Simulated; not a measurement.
# Ho4Al2Si4B, r2SCAN: a self-consistent calculation at fixed positions

Program: an electronic-structure code (development build), plane waves with its own PAW datasets. The cell is a crystal's, with a point defect. It was generated, and needn't be a real material.

## Input

Lengths are in Å, energies in eV and positions fractional. Keys for the starting density, mixing and convergence are left out.

```yaml
crystal:
  lattice:
    - [-0.235789, 5.616009, 4.108645]
    - [4.573494, -2.998279, 2.074052]
    - [4.447409, 2.727504, -2.191038]
  atoms:
    - { symbol: Ho, position: [0.244142, 0.959088, 0.463411] }
    - { symbol: Ho, position: [0.750013, 0.464289, 0.967292] }
    - { symbol: Ho, position: [0.256658, 0.542721, 0.037352] }
    - { symbol: Ho, position: [0.757148, 0.046813, 0.537454] }
    - { symbol: Al, position: [0.98999, 0.997414, 0.014738] }
    - { symbol: Al, position: [0.498688, 0.505071, 0.502805] }
    - { symbol: Si, position: [0.394496, 0.10352, 0.892983] }
    - { symbol: Si, position: [0.895389, 0.592955, 0.393984] }
    - { symbol: Si, position: [0.109052, 0.388607, 0.603146] }
    - { symbol: Si, position: [0.60342, 0.898574, 0.110591] }
    - { symbol: B, position: [0.78383, 0.735224, 0.204671] }
kpoints:
  mp_grid: { grid: [3, 4, 4], shift: [0.5, 0.5, 0.0] }
magnetization:
  spin_polarized: false
scf:
  occupations: { method: fermi_dirac }
  lower_state_search: standard
hamiltonian:
  pseudopotentials: { kind: paw }
  xc: r2scan
basis:
  ecutwfc: 500
```

## Result

- Free energy: -49107.1464 eV per cell, -4464.2860 eV per atom (its zero depends on the PAW datasets)
- Energy extrapolated to zero smearing: -49106.4009 eV per cell
- Valence electrons: 109
- k-points at the start of the run: 24
- Spin: not polarised

Electrons near each atom are the smooth valence density's integral over a sphere (radii in Å: Ho 1.40, Al 1.40, Si 1.40, B 1.15). The spheres may overlap, only waves up to 11 Å⁻¹ are summed, and the values aren't ionic charges.

| Atom | Electrons |
|---|---|
| Ho 1 | 18.91 |
| Ho 2 | 19.03 |
| Ho 3 | 18.92 |
| Ho 4 | 18.94 |
| Al 5 | 2.45 |
| Al 6 | 2.10 |
| Si 7 | 3.39 |
| Si 8 | 4.18 |
| Si 9 | 3.42 |
| Si 10 | 3.88 |
| B 11 | 3.82 |

Long-wave Fourier components of the smooth valence density, as its integral over the cell times exp(-iG·r), in electrons:

| h k l | d, Å | Re | Im |
|---|---|---|---|
| 1 0 0 | 6.641 | 1.22 | 2.59 |
| 0 1 0 | 5.479 | -0.50 | 2.32 |
| 0 0 1 | 5.398 | 0.69 | -3.00 |
| 1 -1 0 | 4.934 | -12.9 | -0.60 |
| 1 0 1 | 4.663 | -14.2 | 0.47 |
| 0 1 1 | 4.503 | -45.1 | 2.56 |
| 1 0 -1 | 3.835 | 5.01 | 1.21 |
| 1 -1 -1 | 3.832 | 1.65 | 1.44 |
| 1 1 0 | 3.756 | 10.7 | -0.51 |
| 1 1 1 | 3.630 | -1.90 | 1.70 |
| 1 -1 1 | 3.477 | -0.07 | -1.94 |
| 0 1 -1 | 3.411 | -57.3 | 1.18 |
| 2 0 0 | 3.321 | -56.4 | 2.35 |
| 2 -1 0 | 3.258 | 0.95 | 0.61 |

This state isn't known to be the ground state.
